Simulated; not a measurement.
# LuPb, r2SCAN: a self-consistent calculation at fixed positions

Program: an electronic-structure code (development build), plane waves with its own PAW datasets. The cell is a known structure type with other elements put in, then strained and with its atoms displaced. It was generated, and needn't be a real material.

## Input

Lengths are in Å, energies in eV and positions fractional. Keys for the starting density, mixing and convergence are left out.

```yaml
crystal:
  lattice:
    - [0.085668, 3.151022, 3.16384]
    - [3.039683, 0.103365, 3.146143]
    - [3.135647, 3.22929, 0.0074]
  atoms:
    - { symbol: Lu, position: [0.413514, 0.483292, 0.491694] }
    - { symbol: Pb, position: [0.996576, 0.947359, 0.96916] }
kpoints:
  mp_grid: { grid: [5, 5, 5], shift: [0.5, 0.5, 0.0] }
magnetization:
  spin_polarized: false
scf:
  occupations: { method: fermi_dirac }
  lower_state_search: "off"
hamiltonian:
  pseudopotentials: { kind: paw }
  xc: r2scan
basis:
  ecutwfc: 500
```

## Result

- Free energy: -26665.0714 eV per cell, -13332.5357 eV per atom (its zero depends on the PAW datasets)
- Energy extrapolated to zero smearing: -26665.0406 eV per cell
- Valence electrons: 39
- k-points at the start of the run: 63
- Spin: not polarised

Electrons near each atom are the smooth valence density's integral over a sphere (radii in Å: Lu 1.40, Pb 1.40). The spheres may overlap, only waves up to 11 Å⁻¹ are summed, and the values aren't ionic charges.

| Atom | Electrons |
|---|---|
| Lu 1 | 22.78 |
| Pb 2 | 12.27 |

Long-wave Fourier components of the smooth valence density, as its integral over the cell times exp(-iG·r), in electrons:

| h k l | d, Å | Re | Im |
|---|---|---|---|
| 1 1 1 | 3.667 | -6.75 | -7.52 |
| 0 0 1 | 3.656 | -10.0 | 0.76 |
| 1 0 0 | 3.533 | -7.15 | -9.47 |
| 0 1 0 | 3.506 | -10.2 | 0.90 |
| 1 1 0 | 3.151 | 21.4 | 13.3 |
| 1 0 1 | 3.134 | 22.2 | 11.5 |
| 0 1 1 | 3.041 | 23.6 | 6.50 |
| 1 1 2 | 2.249 | 14.0 | 13.0 |
| 2 1 1 | 2.231 | 8.74 | 15.9 |
| 0 1 -1 | 2.213 | 18.8 | 1.41 |
| 1 0 -1 | 2.192 | 17.0 | 5.64 |
| 1 2 1 | 2.184 | 12.6 | 13.6 |
| 1 -1 0 | 2.121 | 16.6 | 4.23 |
| 2 1 2 | 1.921 | -0.48 | -8.98 |

This state isn't known to be the ground state.
